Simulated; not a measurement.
# I2Cd4, a composed functional: a self-consistent calculation at fixed positions

Program: an electronic-structure code (development build), plane waves with its own PAW datasets. The cell is a known structure type with other elements put in, at an estimated volume. It was generated, and needn't be a real material.

## Input

Lengths are in Å, energies in eV and positions fractional. Keys for the starting density, mixing and convergence are left out.

```yaml
crystal:
  lattice:
    - [-2.760437, 4.502533, 4.516974]
    - [5.520874, 0.0, 0.0]
    - [2.760437, 4.502533, -4.516974]
  atoms:
    - { symbol: I, position: [0.302, 0.052, 0.198] }
    - { symbol: I, position: [0.698, 0.948, 0.802] }
    - { symbol: Cd, position: [0.274, 0.335, 0.604] }
    - { symbol: Cd, position: [0.896, 0.335, 0.226] }
    - { symbol: Cd, position: [0.726, 0.665, 0.396] }
    - { symbol: Cd, position: [0.104, 0.665, 0.774] }
kpoints:
  mp_grid: { grid: [3, 4, 3], shift: [0.0, 0.0, 0.0] }
magnetization:
  spin_polarized: false
scf:
  occupations: { method: fermi_dirac }
  lower_state_search: "off"
hamiltonian:
  pseudopotentials: { kind: paw }
  xc: { exchange: { b88: 0.69, pbe: 0.31 }, correlation: lyp }
basis:
  ecutwfc: 420
```

## Result

- Free energy: -48105.4290 eV per cell, -8017.5715 eV per atom (its zero depends on the PAW datasets)
- Energy extrapolated to zero smearing: -48105.3542 eV per cell
- Valence electrons: 114
- k-points at the start of the run: 14
- Spin: not polarised

Electrons near each atom are the smooth valence density's integral over a sphere (radii in Å: I 1.40, Cd 1.40). The spheres may overlap, only waves up to 11 Å⁻¹ are summed, and the values aren't ionic charges.

| Atom | Electrons |
|---|---|
| I 1 | 15.04 |
| I 2 | 15.04 |
| Cd 3 | 18.56 |
| Cd 4 | 18.56 |
| Cd 5 | 18.56 |
| Cd 6 | 18.56 |

Long-wave Fourier components of the smooth valence density, as its integral over the cell times exp(-iG·r), in electrons:

| h k l | d, Å | Re | Im |
|---|---|---|---|
| 0 0 1 | 6.378 | -13.6 | 0.00 |
| 1 0 0 | 6.378 | 13.6 | 0.00 |
| 0 1 0 | 4.711 | -8.27 | 0.00 |
| 1 -1 -1 | 4.711 | -8.27 | 0.00 |
| 1 0 -1 | 4.517 | -10.6 | 0.00 |
| 1 0 1 | 4.503 | 20.8 | 0.00 |
| 0 1 -1 | 3.259 | 31.7 | 0.00 |
| 1 1 0 | 3.259 | -31.7 | 0.00 |
| 1 -1 -2 | 3.259 | 31.7 | 0.00 |
| 2 -1 -1 | 3.259 | -31.7 | 0.00 |
| 0 1 2 | 3.255 | -41.2 | 0.00 |
| 1 1 1 | 3.255 | -41.2 | 0.00 |
| 1 -1 1 | 3.255 | -41.2 | 0.00 |
| 2 -1 0 | 3.255 | -41.2 | 0.00 |

This state isn't known to be the ground state.
